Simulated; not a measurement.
# Bi2Cd4As6, r2SCAN: a self-consistent calculation at fixed positions

Program: an electronic-structure code (development build), plane waves with its own PAW datasets. The cell is a known structure type with other elements put in, then strained and with its atoms displaced. It was generated, and needn't be a real material.

## Input

Lengths are in Å, energies in eV and positions fractional. Keys for the starting density, mixing and convergence are left out.

```yaml
crystal:
  lattice:
    - [4.251959, 4.530294, -0.105349]
    - [4.349284, -4.615872, 0.072316]
    - [1.528989, 0.129813, -7.43257]
  atoms:
    - { symbol: Bi, position: [0.604159, 0.921807, 0.965633] }
    - { symbol: Bi, position: [0.827129, 0.645863, 0.467323] }
    - { symbol: Cd, position: [0.155184, 0.884521, 0.009399] }
    - { symbol: Cd, position: [0.85085, 0.138616, 0.534542] }
    - { symbol: Cd, position: [0.65887, 0.34272, 0.899847] }
    - { symbol: Cd, position: [0.368238, 0.613079, 0.414382] }
    - { symbol: As, position: [0.166925, 0.069107, 0.678137] }
    - { symbol: As, position: [0.109465, 0.124723, 0.162254] }
    - { symbol: As, position: [0.029905, 0.4636, 0.950376] }
    - { symbol: As, position: [0.425345, 0.01761, 0.460225] }
    - { symbol: As, position: [0.401585, 0.297523, 0.259628] }
    - { symbol: As, position: [0.346291, 0.413196, 0.730037] }
kpoints:
  mp_grid: { grid: [3, 3, 3], shift: [0.5, 0.5, 0.0] }
magnetization:
  spin_polarized: false
scf:
  occupations: { method: fermi_dirac }
  lower_state_search: "off"
hamiltonian:
  pseudopotentials: { kind: paw }
  xc: r2scan
basis:
  ecutwfc: 500
```

## Result

- Free energy: -87076.4618 eV per cell, -7256.3718 eV per atom (its zero depends on the PAW datasets)
- Energy extrapolated to zero smearing: -87076.3771 eV per cell
- Valence electrons: 200
- k-points at the start of the run: 14
- Spin: not polarised

Electrons near each atom are the smooth valence density's integral over a sphere (radii in Å: Bi 1.40, Cd 1.40, As 1.40). The spheres may overlap, only waves up to 11 Å⁻¹ are summed, and the values aren't ionic charges.

| Atom | Electrons |
|---|---|
| Bi 1 | 12.88 |
| Bi 2 | 12.76 |
| Cd 3 | 19.30 |
| Cd 4 | 18.76 |
| Cd 5 | 18.94 |
| Cd 6 | 18.91 |
| As 7 | 14.44 |
| As 8 | 14.73 |
| As 9 | 14.08 |
| As 10 | 14.50 |
| As 11 | 14.40 |
| As 12 | 14.20 |

Long-wave Fourier components of the smooth valence density, as its integral over the cell times exp(-iG·r), in electrons:

| h k l | d, Å | Re | Im |
|---|---|---|---|
| 0 0 1 | 7.422 | -2.15 | 5.85 |
| 0 1 0 | 6.279 | 11.5 | -28.7 |
| 1 0 0 | 6.106 | -5.53 | -27.1 |
| 1 0 1 | 5.183 | 1.93 | 3.52 |
| 0 1 1 | 5.125 | 10.1 | -7.88 |
| 1 -1 0 | 4.570 | 9.71 | -8.99 |
| 0 1 -1 | 4.520 | -10.7 | 2.11 |
| 1 0 -1 | 4.355 | 26.4 | -8.33 |
| 1 1 0 | 4.208 | 18.8 | -6.47 |
| 1 1 1 | 4.034 | -2.00 | 4.12 |
| 1 -1 1 | 3.961 | -12.2 | -30.7 |
| 1 -1 -1 | 3.825 | -13.2 | -16.0 |
| 0 0 2 | 3.711 | 43.0 | 19.1 |
| 1 0 2 | 3.451 | -1.70 | -4.35 |

This state isn't known to be the ground state.
